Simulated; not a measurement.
# Ga8U8, a composed functional: a self-consistent calculation at fixed positions

Program: an electronic-structure code (development build), plane waves with its own PAW datasets. The cell matches entry 1522410 of the Crystallography Open Database, at 1.000 times its volume per atom.

## Input

Lengths are in Å, energies in eV and positions fractional. Keys for the starting density, mixing and convergence are left out.

```yaml
crystal:
  lattice:
    - [4.7, 3.8, 0.0]
    - [4.7, -3.8, 0.0]
    - [0.0, 0.0, -9.42]
  atoms:
    - { symbol: Ga, position: [0.614, 0.906, 0.75] }
    - { symbol: Ga, position: [0.386, 0.094, 0.25] }
    - { symbol: Ga, position: [0.906, 0.614, 0.25] }
    - { symbol: Ga, position: [0.094, 0.386, 0.75] }
    - { symbol: Ga, position: [0.689, 0.311, 0.882] }
    - { symbol: Ga, position: [0.311, 0.689, 0.382] }
    - { symbol: Ga, position: [0.311, 0.689, 0.118] }
    - { symbol: Ga, position: [0.689, 0.311, 0.618] }
    - { symbol: U, position: [0.3, 0.3, 0.0] }
    - { symbol: U, position: [0.7, 0.7, 0.5] }
    - { symbol: U, position: [0.7, 0.7, 0.0] }
    - { symbol: U, position: [0.3, 0.3, 0.5] }
    - { symbol: U, position: [0.0, 0.0, 0.0] }
    - { symbol: U, position: [0.0, 0.0, 0.5] }
    - { symbol: U, position: [0.212, 0.788, 0.75] }
    - { symbol: U, position: [0.788, 0.212, 0.25] }
kpoints:
  mp_grid: { grid: [3, 3, 2], shift: [0.5, 0.5, 0.0] }
magnetization:
  spin_polarized: false
scf:
  occupations: { method: fermi_dirac, width: 0.0263 }
  lower_state_search: "off"
hamiltonian:
  pseudopotentials: { kind: paw }
  xc: { exchange: slater, correlation: pbe }
basis:
  ecutwfc: 420
```

## Result

- Free energy: -138211.0154 eV per cell, -8638.1885 eV per atom (its zero depends on the PAW datasets)
- Energy extrapolated to zero smearing: -138210.9558 eV per cell
- Valence electrons: 216
- k-points at the start of the run: 8
- Spin: not polarised

Electrons near each atom are the smooth valence density's integral over a sphere (radii in Å: Ga 1.40, U 1.40). The spheres may overlap, only waves up to 11 Å⁻¹ are summed, and the values aren't ionic charges.

| Atom | Electrons |
|---|---|
| Ga 1 | 12.36 |
| Ga 2 | 12.36 |
| Ga 3 | 12.36 |
| Ga 4 | 12.36 |
| Ga 5 | 12.51 |
| Ga 6 | 12.51 |
| Ga 7 | 12.51 |
| Ga 8 | 12.51 |
| U 9 | 11.14 |
| U 10 | 11.14 |
| U 11 | 11.14 |
| U 12 | 11.14 |
| U 13 | 11.46 |
| U 14 | 11.46 |
| U 15 | 11.09 |
| U 16 | 11.09 |

Long-wave Fourier components of the smooth valence density, as the integral over the cell of the density times exp(-iG·r), in electrons:

| h k l | d, Å | Re | Im |
|---|---|---|---|
| 0 1 0 | 5.910 | -2.12 | 0.00 |
| 1 0 0 | 5.910 | -2.12 | 0.00 |
| 0 1 1 | 5.006 | 11.2 | 0.00 |
| 0 1 -1 | 5.006 | -11.2 | 0.00 |
| 1 0 1 | 5.006 | -11.2 | 0.00 |
| 1 0 -1 | 5.006 | 11.2 | 0.00 |
| 0 0 2 | 4.710 | -2.62 | 0.00 |
| 1 1 0 | 4.700 | 7.54 | 0.00 |
| 1 -1 0 | 3.800 | -7.64 | 0.00 |
| 0 1 2 | 3.683 | -0.58 | 0.00 |
| 0 1 -2 | 3.683 | -0.58 | 0.00 |
| 1 0 2 | 3.683 | -0.58 | 0.00 |
| 1 0 -2 | 3.683 | -0.58 | 0.00 |
| 1 -1 1 | 3.524 | -13.2 | 0.00 |

This state isn't known to be the ground state.
